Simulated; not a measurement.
# Tl4Pb2Hf2S8, a composed functional: a self-consistent calculation at fixed positions

Program: an electronic-structure code (development build), plane waves with its own PAW datasets. The cell is strained, with displaced atoms. It was generated, and needn't be a real material.

## Input

Lengths are in Å, energies in eV and positions fractional. Keys for the starting density, mixing and convergence are left out.

```yaml
crystal:
  lattice:
    - [-0.021485, 8.079249, -0.049092]
    - [7.75388, -4.059828, -0.006806]
    - [2.242057, 0.032023, -6.357727]
  atoms:
    - { symbol: Tl, position: [0.622829, 0.499103, 0.771928] }
    - { symbol: Tl, position: [0.119606, 0.501348, 0.736382] }
    - { symbol: Tl, position: [0.36862, 0.487553, 0.234791] }
    - { symbol: Tl, position: [0.880582, 0.502633, 0.263648] }
    - { symbol: Pb, position: [0.61511, 0.001259, 0.75275] }
    - { symbol: Pb, position: [0.372211, 0.000617, 0.252908] }
    - { symbol: Hf, position: [0.11635, 0.989366, 0.757669] }
    - { symbol: Hf, position: [0.87811, 0.993887, 0.24897] }
    - { symbol: S, position: [0.193432, 0.18432, 0.994381] }
    - { symbol: S, position: [0.004483, 0.808108, 0.516105] }
    - { symbol: S, position: [0.795018, 0.808039, 0.996228] }
    - { symbol: S, position: [0.984133, 0.182464, 0.494942] }
    - { symbol: S, position: [0.446127, 0.219599, 0.547167] }
    - { symbol: S, position: [0.221469, 0.77987, 0.961562] }
    - { symbol: S, position: [0.561973, 0.789362, 0.457081] }
    - { symbol: S, position: [0.769656, 0.210103, 0.035448] }
kpoints:
  mp_grid: { grid: [3, 3, 3], shift: [0.0, 0.5, 0.0] }
magnetization:
  spin_polarized: false
scf:
  occupations: { method: fermi_dirac }
  lower_state_search: "off"
hamiltonian:
  pseudopotentials: { kind: paw }
  xc: { exchange: r2scan, correlation: pbesol }
basis:
  ecutwfc: 500
```

## Result

- Free energy: -108539.1815 eV per cell, -6783.6988 eV per atom (its zero depends on the PAW datasets)
- Energy extrapolated to zero smearing: -108539.1814 eV per cell
- Valence electrons: 180
- k-points at the start of the run: 14
- Spin: not polarised

Electrons near each atom are the smooth valence density's integral over a sphere (radii in Å: Tl 1.40, Pb 1.40, Hf 1.40, S 1.32). The spheres may overlap, only waves up to 11 Å⁻¹ are summed, and the values aren't ionic charges.

| Atom | Electrons |
|---|---|
| Tl 1 | 11.17 |
| Tl 2 | 11.17 |
| Tl 3 | 11.17 |
| Tl 4 | 11.17 |
| Pb 5 | 11.86 |
| Pb 6 | 11.84 |
| Hf 7 | 23.95 |
| Hf 8 | 23.93 |
| S 9 | 5.48 |
| S 10 | 5.49 |
| S 11 | 5.47 |
| S 12 | 5.44 |
| S 13 | 5.38 |
| S 14 | 5.43 |
| S 15 | 5.41 |
| S 16 | 5.39 |

Long-wave Fourier components of the smooth valence density, as its integral over the cell times exp(-iG·r), in electrons:

| h k l | d, Å | Re | Im |
|---|---|---|---|
| 0 1 0 | 7.292 | 39.2 | 1.90 |
| 1 -1 0 | 7.094 | 22.2 | -2.22 |
| 1 0 0 | 7.040 | 23.5 | 0.30 |
| 0 0 1 | 6.348 | 2.06 | 0.80 |
| 0 1 1 | 5.864 | -0.81 | 0.14 |
| 1 0 1 | 5.181 | 18.9 | -0.57 |
| 1 -1 -1 | 5.138 | -19.1 | 1.19 |
| 1 -1 1 | 4.407 | 19.2 | -2.38 |
| 1 0 -1 | 4.355 | -15.7 | -0.36 |
| 1 -2 0 | 4.182 | 15.8 | -1.70 |
| 1 1 0 | 4.149 | 16.3 | 3.22 |
| 0 1 -1 | 4.147 | 1.73 | -0.05 |
| 1 1 1 | 4.061 | 18.6 | 1.73 |
| 1 -2 -1 | 4.060 | -19.1 | 1.75 |

This state isn't known to be the ground state.
